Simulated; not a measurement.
# CsSbF6, r2SCAN0: a self-consistent calculation at fixed positions

Program: an electronic-structure code (development build), plane waves with its own PAW datasets. The cell is strained, with displaced atoms. It was generated, and needn't be a real material.

## Input

Lengths are in Å, energies in eV and positions fractional. Keys for the starting density, mixing and convergence are left out.

```yaml
crystal:
  lattice:
    - [4.100079, 2.252328, 3.027109]
    - [-3.982005, 2.202256, 2.899141]
    - [0.015674, -4.270473, 2.810571]
  atoms:
    - { symbol: Cs, position: [0.478544, 0.472698, 0.512934] }
    - { symbol: Sb, position: [0.006181, 0.99472, 0.019511] }
    - { symbol: F, position: [0.203225, 0.293584, 0.911966] }
    - { symbol: F, position: [0.916475, 0.219279, 0.291737] }
    - { symbol: F, position: [0.239304, 0.939054, 0.184007] }
    - { symbol: F, position: [0.789813, 0.702577, 0.061362] }
    - { symbol: F, position: [0.095091, 0.811225, 0.714117] }
    - { symbol: F, position: [0.705529, 0.091212, 0.787319] }
kpoints:
  mp_grid: { grid: [2, 2, 3], shift: [0, 0, 0] }
magnetization:
  spin_polarized: false
scf:
  occupations: { method: gaussian, width: 0.0422 }
hamiltonian:
  pseudopotentials: { kind: paw }
  xc: r2scan0
basis:
  ecutwfc: 500
```

## Result

The hybrid ran on the mesh above. Its free energy and density were then corrected to a 3×4×4 mesh, by adding the change that an r2SCAN run showed between the two meshes.

- Free energy: -17043.1840 eV per cell, -2130.3980 eV per atom (its zero depends on the PAW datasets)
- Valence electrons: 66
- k-points at the start of the run: 8
- Spin: not polarised

Electrons near each atom are the smooth valence density's integral over a sphere (radii in Å: Cs 1.40, Sb 1.40, F 0.96). The spheres may overlap, only waves up to 11 Å⁻¹ are summed, and the values aren't ionic charges.

| Atom | Electrons |
|---|---|
| Cs 1 | 6.68 |
| Sb 2 | 14.94 |
| F 3 | 6.77 |
| F 4 | 6.78 |
| F 5 | 7.07 |
| F 6 | 6.77 |
| F 7 | 6.78 |
| F 8 | 6.70 |

Long-wave Fourier components of the smooth valence density, as its integral over the cell times exp(-iG·r), in electrons:

| h k l | d, Å | Re | Im |
|---|---|---|---|
| 1 0 0 | 5.547 | 19.1 | -1.77 |
| 0 1 0 | 5.368 | 17.4 | -2.26 |
| 0 0 1 | 5.102 | 18.2 | 0.64 |
| 1 -1 0 | 4.039 | 15.7 | -2.73 |
| 1 0 -1 | 3.834 | 14.2 | 3.01 |
| 0 1 -1 | 3.797 | 14.5 | 2.64 |
| 1 1 0 | 3.698 | 15.2 | 0.00 |
| 1 0 1 | 3.681 | 14.4 | -3.73 |
| 0 1 1 | 3.607 | 12.6 | 1.08 |
| 1 -1 1 | 3.180 | 12.4 | -4.25 |
| 1 -1 -1 | 3.154 | 13.8 | -0.03 |
| 1 1 -1 | 3.088 | 12.1 | -0.36 |
| 1 1 1 | 2.909 | -21.1 | -2.91 |
| 2 0 0 | 2.773 | -3.65 | -4.24 |

This state isn't known to be the ground state.
